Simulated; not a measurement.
# Zn4PAsO10, PBE: a self-consistent calculation at fixed positions

Program: an electronic-structure code (development build), plane waves with its own PAW datasets. The cell is a crystal's, with a point defect. It was generated, and needn't be a real material.

## Input

Lengths are in Å, energies in eV and positions fractional. Keys for the starting density, mixing and convergence are left out.

```yaml
crystal:
  lattice:
    - [5.80909, 0.017215, 0.024801]
    - [1.546256, 6.511121, -0.017275]
    - [-0.206801, -1.433637, 5.282218]
  atoms:
    - { symbol: Zn, position: [0.785515, 0.506106, 0.401533] }
    - { symbol: Zn, position: [0.249169, 0.484973, 0.596927] }
    - { symbol: Zn, position: [0.242803, 0.192143, 0.031332] }
    - { symbol: Zn, position: [0.732004, 0.814704, 0.975333] }
    - { symbol: P, position: [0.745012, 0.272527, 0.832864] }
    - { symbol: As, position: [0.236661, 0.71415, 0.153861] }
    - { symbol: O, position: [0.021271, 0.144761, 0.739507] }
    - { symbol: O, position: [0.991332, 0.874708, 0.258983] }
    - { symbol: O, position: [0.605988, 0.135956, 0.962313] }
    - { symbol: O, position: [0.399791, 0.855134, 0.056005] }
    - { symbol: O, position: [0.620448, 0.325125, 0.580722] }
    - { symbol: O, position: [0.386768, 0.673466, 0.400883] }
    - { symbol: O, position: [0.261802, 0.49295, 0.946321] }
    - { symbol: O, position: [0.745393, 0.497214, 0.037128] }
    - { symbol: O, position: [0.125558, 0.296592, 0.358884] }
    - { symbol: O, position: [0.90305, 0.690339, 0.622488] }
kpoints:
  mp_grid: { grid: [3, 3, 4], shift: [0.0, 0.0, 0.5] }
magnetization:
  spin_polarized: false
scf:
  occupations: { method: methfessel_paxton, width: 0.0581 }
  lower_state_search: "off"
hamiltonian:
  pseudopotentials: { kind: paw }
  xc: pbe
basis:
  ecutwfc: 420
```

## Result

- Free energy: -24556.0699 eV per cell, -1534.7544 eV per atom (its zero depends on the PAW datasets)
- Energy extrapolated to zero smearing: -24556.0690 eV per cell
- Valence electrons: 128
- k-points at the start of the run: 18
- Spin: not polarised

Electrons near each atom are the smooth valence density's integral over a sphere (radii in Å: Zn 1.40, P 1.39, As 1.40, O 0.95). The spheres may overlap, only waves up to 11 Å⁻¹ are summed, and the values aren't ionic charges.

| Atom | Electrons |
|---|---|
| Zn 1 | 11.96 |
| Zn 2 | 11.91 |
| Zn 3 | 11.64 |
| Zn 4 | 11.39 |
| P 5 | 7.91 |
| As 6 | 17.97 |
| O 7 | 5.68 |
| O 8 | 5.81 |
| O 9 | 5.77 |
| O 10 | 5.83 |
| O 11 | 5.78 |
| O 12 | 5.81 |
| O 13 | 5.95 |
| O 14 | 5.81 |
| O 15 | 5.63 |
| O 16 | 5.61 |

Long-wave Fourier components of the smooth valence density, as its integral over the cell times exp(-iG·r), in electrons:

| h k l | d, Å | Re | Im |
|---|---|---|---|
| 0 1 0 | 6.273 | -22.2 | 7.68 |
| 1 0 0 | 5.646 | 4.53 | -10.6 |
| 0 0 1 | 5.278 | 15.7 | -9.11 |
| 1 1 0 | 4.788 | -0.64 | 2.17 |
| 0 1 -1 | 4.699 | 6.33 | 4.78 |
| 1 0 1 | 3.914 | -20.0 | -5.95 |
| 1 1 -1 | 3.908 | 2.14 | 6.53 |
| 1 0 -1 | 3.800 | 0.61 | -3.32 |
| 1 -1 0 | 3.781 | 1.96 | 3.24 |
| 0 1 1 | 3.596 | 37.7 | 5.63 |
| 1 -1 1 | 3.374 | -6.06 | 10.6 |
| 1 1 1 | 3.269 | -20.7 | -6.01 |
| 0 2 0 | 3.137 | -12.2 | -2.38 |
| 0 2 -1 | 3.079 | -19.3 | -8.38 |

This state isn't known to be the ground state.
